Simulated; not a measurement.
# GdHg, r2SCAN: a self-consistent calculation at fixed positions

Program: an electronic-structure code (development build), plane waves with its own PAW datasets. The cell matches entry 1523855 of the Crystallography Open Database, at 0.975 times its volume per atom.

## Input

Lengths are in Å, energies in eV and positions fractional. Keys for the starting density, mixing and convergence are left out.

```yaml
crystal:
  lattice:
    - [3.687092, 0.0, 0.0]
    - [0.0, 3.687092, 0.0]
    - [0.0, 0.0, 3.687092]
  atoms:
    - { symbol: Gd, position: [0.0, 0.0, 0.0] }
    - { symbol: Hg, position: [0.5, 0.5, 0.5] }
kpoints:
  mp_grid: { grid: [5, 5, 5], shift: [0.0, 0.0, 0.0] }
magnetization:
  spin_polarized: false
scf:
  occupations: { method: fermi_dirac }
  lower_state_search: standard
hamiltonian:
  pseudopotentials: { kind: paw }
  xc: r2scan
basis:
  ecutwfc: 500
```

## Result

- Free energy: -23167.4388 eV per cell, -11583.7194 eV per atom (its zero depends on the PAW datasets)
- Energy extrapolated to zero smearing: -23167.3869 eV per cell
- Valence electrons: 38
- k-points at the start of the run: 63 (the crystal's symmetry wasn't imposed)
- Spin: not polarised

Electrons near each atom are the smooth valence density's integral over a sphere (radii in Å: Gd 1.40, Hg 1.40). The spheres may overlap, only waves up to 11 Å⁻¹ are summed, and the values aren't ionic charges.

| Atom | Electrons |
|---|---|
| Gd 1 | 15.86 |
| Hg 2 | 18.75 |

Long-wave Fourier components of the smooth valence density, as its integral over the cell times exp(-iG·r), in electrons:

| h k l | d, Å | Re | Im |
|---|---|---|---|
| 0 0 1 | 3.687 | -2.28 | 0.00 |
| 0 1 0 | 3.687 | -2.28 | 0.00 |
| 1 0 0 | 3.687 | -2.28 | 0.00 |
| 0 1 1 | 2.607 | 20.2 | 0.00 |
| 0 1 -1 | 2.607 | 20.2 | 0.00 |
| 1 0 1 | 2.607 | 20.2 | 0.00 |
| 1 0 -1 | 2.607 | 20.2 | 0.00 |
| 1 1 0 | 2.607 | 20.2 | 0.00 |
| 1 -1 0 | 2.607 | 20.2 | 0.00 |
| 1 1 1 | 2.129 | -1.03 | 0.00 |
| 1 1 -1 | 2.129 | -1.02 | 0.00 |
| 1 -1 1 | 2.129 | -1.02 | 0.00 |
| 1 -1 -1 | 2.129 | -1.03 | 0.00 |
| 0 0 2 | 1.843 | 12.5 | 0.00 |

This state isn't known to be the ground state.
